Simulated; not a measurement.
# Cr2O2Br2, LDA: a self-consistent calculation at fixed positions

Program: an electronic-structure code (development build), plane waves with its own PAW datasets. The cell matches entry 1534386 of the Crystallography Open Database, at 0.980 times its volume per atom.

## Input

Lengths are in Å, energies in eV and positions fractional. Keys for the starting density, mixing and convergence are left out.

```yaml
crystal:
  lattice:
    - [3.83688, 0.0, 0.0]
    - [0.0, 3.210147, 0.0]
    - [0.0, 0.0, 8.303474]
  atoms:
    - { symbol: Cr, position: [0.25, 0.25, 0.102] }
    - { symbol: Cr, position: [0.75, 0.75, 0.898] }
    - { symbol: O, position: [0.25, 0.75, 0.965] }
    - { symbol: O, position: [0.75, 0.25, 0.035] }
    - { symbol: Br, position: [0.25, 0.75, 0.32] }
    - { symbol: Br, position: [0.75, 0.25, 0.68] }
kpoints:
  mp_grid: { grid: [5, 6, 2], shift: [0.5, 0.5, 0.5] }
magnetization:
  spin_polarized: false
scf:
  occupations: { method: fermi_dirac }
  lower_state_search: "off"
hamiltonian:
  pseudopotentials: { kind: paw }
  xc: lda
basis:
  ecutwfc: 420
```

## Result

- Free energy: -13145.0392 eV per cell, -2190.8399 eV per atom (its zero depends on the PAW datasets)
- Energy extrapolated to zero smearing: -13144.8199 eV per cell
- Valence electrons: 54
- k-points at the start of the run: 9
- Spin: not polarised

Electrons near each atom are the smooth valence density's integral over a sphere (radii in Å: Cr 1.40, O 0.95, Br 1.40). The spheres may overlap, only waves up to 11 Å⁻¹ are summed, and the values aren't ionic charges.

| Atom | Electrons |
|---|---|
| Cr 1 | 14.02 |
| Cr 2 | 14.02 |
| O 3 | 5.71 |
| O 4 | 5.71 |
| Br 5 | 6.14 |
| Br 6 | 6.14 |

Long-wave Fourier components of the smooth valence density, as its integral over the cell times exp(-iG·r), in electrons:

| h k l | d, Å | Re | Im |
|---|---|---|---|
| 0 0 1 | 8.303 | 26.9 | 0.00 |
| 0 0 2 | 4.152 | 9.87 | 0.00 |
| 1 0 1 | 3.483 | -16.5 | 0.00 |
| 1 0 -1 | 3.483 | 16.5 | 0.00 |
| 0 1 1 | 2.994 | -7.91 | 0.00 |
| 0 1 -1 | 2.994 | 7.91 | 0.00 |
| 1 0 2 | 2.818 | -9.77 | 0.00 |
| 1 0 -2 | 2.818 | 9.77 | 0.00 |
| 0 0 3 | 2.768 | 5.18 | 0.00 |
| 0 1 2 | 2.540 | -22.1 | 0.00 |
| 0 1 -2 | 2.540 | 22.1 | 0.00 |
| 1 1 0 | 2.462 | -4.98 | 0.00 |
| 1 -1 0 | 2.462 | 4.98 | 0.00 |
| 1 1 1 | 2.361 | -6.69 | 0.00 |

This state isn't known to be the ground state.
